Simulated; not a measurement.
# GaSb, PBE: a self-consistent calculation at fixed positions

Program: an electronic-structure code (development build), plane waves with its own PAW datasets. The cell is strained, with displaced atoms. It was generated, and needn't be a real material.

## Input

Lengths are in Å, energies in eV and positions fractional. Keys for the starting density, mixing and convergence are left out.

```yaml
crystal:
  lattice:
    - [-0.107181, 3.155259, 3.011549]
    - [2.954881, -0.010896, 2.915264]
    - [2.983793, 3.087886, -0.039808]
  atoms:
    - { symbol: Ga, position: [0.008762, 0.042533, 0.91375] }
    - { symbol: Sb, position: [0.241141, 0.242361, 0.210512] }
kpoints:
  mp_grid: { grid: [5, 5, 5], shift: [0.5, 0.0, 0.5] }
magnetization:
  spin_polarized: false
scf:
  occupations: { method: fermi_dirac }
hamiltonian:
  pseudopotentials: { kind: paw }
  xc: pbe
basis:
  ecutwfc: 420
```

## Result

- Free energy: -10267.5674 eV per cell, -5133.7837 eV per atom (its zero depends on the PAW datasets)
- Energy extrapolated to zero smearing: -10267.5658 eV per cell
- Valence electrons: 28
- k-points at the start of the run: 63
- Spin: not polarised

Electrons near each atom are the smooth valence density's integral over a sphere (radii in Å: Ga 1.40, Sb 1.40). The spheres may overlap, only waves up to 11 Å⁻¹ are summed, and the values aren't ionic charges.

| Atom | Electrons |
|---|---|
| Ga 1 | 12.14 |
| Sb 2 | 13.25 |

Long-wave Fourier components of the smooth valence density, as its integral over the cell times exp(-iG·r), in electrons:

| h k l | d, Å | Re | Im |
|---|---|---|---|
| 1 0 0 | 3.618 | 10.5 | -10.8 |
| 0 0 1 | 3.516 | 10.9 | -4.68 |
| 0 1 0 | 3.466 | 9.87 | -12.5 |
| 1 1 1 | 3.450 | 6.10 | 11.4 |
| 1 0 1 | 3.126 | -0.58 | 1.57 |
| 0 1 1 | 3.020 | 0.21 | -0.13 |
| 1 1 0 | 2.981 | -0.22 | -3.76 |
| 1 -1 0 | 2.199 | 13.8 | 1.62 |
| 2 1 1 | 2.176 | 13.2 | 3.75 |
| 1 0 -1 | 2.171 | 12.4 | -5.38 |
| 1 1 2 | 2.145 | 10.5 | 8.58 |
| 0 1 -1 | 2.138 | 11.2 | -6.54 |
| 1 2 1 | 2.075 | 12.7 | 2.02 |
| 2 0 1 | 1.902 | 4.10 | 7.87 |

This state isn't known to be the ground state.
